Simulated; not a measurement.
# Sc2Zn6, a composed functional: a self-consistent calculation at fixed positions

Program: an electronic-structure code (development build), plane waves with its own PAW datasets. The cell is a known structure type with other elements put in, then strained and with its atoms displaced. It was generated, and needn't be a real material.

## Input

Lengths are in Å, energies in eV and positions fractional. Keys for the starting density, mixing and convergence are left out.

```yaml
crystal:
  lattice:
    - [-0.081397, 3.927304, 0.074995]
    - [3.735634, -0.081397, -0.105694]
    - [2.045167, 1.768236, -8.033052]
  atoms:
    - { symbol: Sc, position: [0.127749, 0.130621, 0.763564] }
    - { symbol: Sc, position: [0.880724, 0.876293, 0.227666] }
    - { symbol: Zn, position: [0.480924, 0.951212, 0.005246] }
    - { symbol: Zn, position: [0.025199, 0.484417, 0.993678] }
    - { symbol: Zn, position: [0.758489, 0.224424, 0.497428] }
    - { symbol: Zn, position: [0.269892, 0.75606, 0.477165] }
    - { symbol: Zn, position: [0.642414, 0.62365, 0.749469] }
    - { symbol: Zn, position: [0.347641, 0.369803, 0.248933] }
kpoints:
  mp_grid: { grid: [5, 5, 3], shift: [0.5, 0.5, 0.0] }
magnetization:
  spin_polarized: false
scf:
  occupations: { method: fermi_dirac }
  lower_state_search: "off"
hamiltonian:
  pseudopotentials: { kind: paw }
  xc: { exchange: { b88: 0.31, rpw86: 0.69 }, correlation: pbe }
basis:
  ecutwfc: 420
```

## Result

- Free energy: -24355.3573 eV per cell, -3044.4197 eV per atom (its zero depends on the PAW datasets)
- Energy extrapolated to zero smearing: -24355.2801 eV per cell
- Valence electrons: 94
- k-points at the start of the run: 38
- Spin: not polarised

Electrons near each atom are the smooth valence density's integral over a sphere (radii in Å: Sc 1.40, Zn 1.40). The spheres may overlap, only waves up to 11 Å⁻¹ are summed, and the values aren't ionic charges.

| Atom | Electrons |
|---|---|
| Sc 1 | 9.83 |
| Sc 2 | 9.89 |
| Zn 3 | 11.59 |
| Zn 4 | 11.63 |
| Zn 5 | 11.43 |
| Zn 6 | 11.47 |
| Zn 7 | 11.47 |
| Zn 8 | 11.59 |

Long-wave Fourier components of the smooth valence density, as its integral over the cell times exp(-iG·r), in electrons:

| h k l | d, Å | Re | Im |
|---|---|---|---|
| 0 0 1 | 8.004 | 2.43 | -1.66 |
| 0 0 2 | 4.002 | 3.56 | 2.14 |
| 1 0 0 | 3.842 | -1.22 | -3.23 |
| 1 0 1 | 3.778 | -3.92 | -2.49 |
| 0 1 1 | 3.676 | -2.57 | 0.86 |
| 0 1 0 | 3.589 | -1.27 | 1.52 |
| 1 0 -1 | 3.217 | 7.44 | -2.56 |
| 0 1 2 | 3.138 | 4.70 | 0.56 |
| 1 0 2 | 3.107 | 4.86 | -0.81 |
| 0 1 -1 | 2.982 | 0.91 | 2.96 |
| 1 -1 0 | 2.760 | -3.91 | 6.04 |
| 0 0 3 | 2.668 | -3.20 | -3.81 |
| 1 -1 -1 | 2.664 | -0.37 | -0.15 |
| 1 1 1 | 2.649 | -4.08 | -3.01 |

This state isn't known to be the ground state.
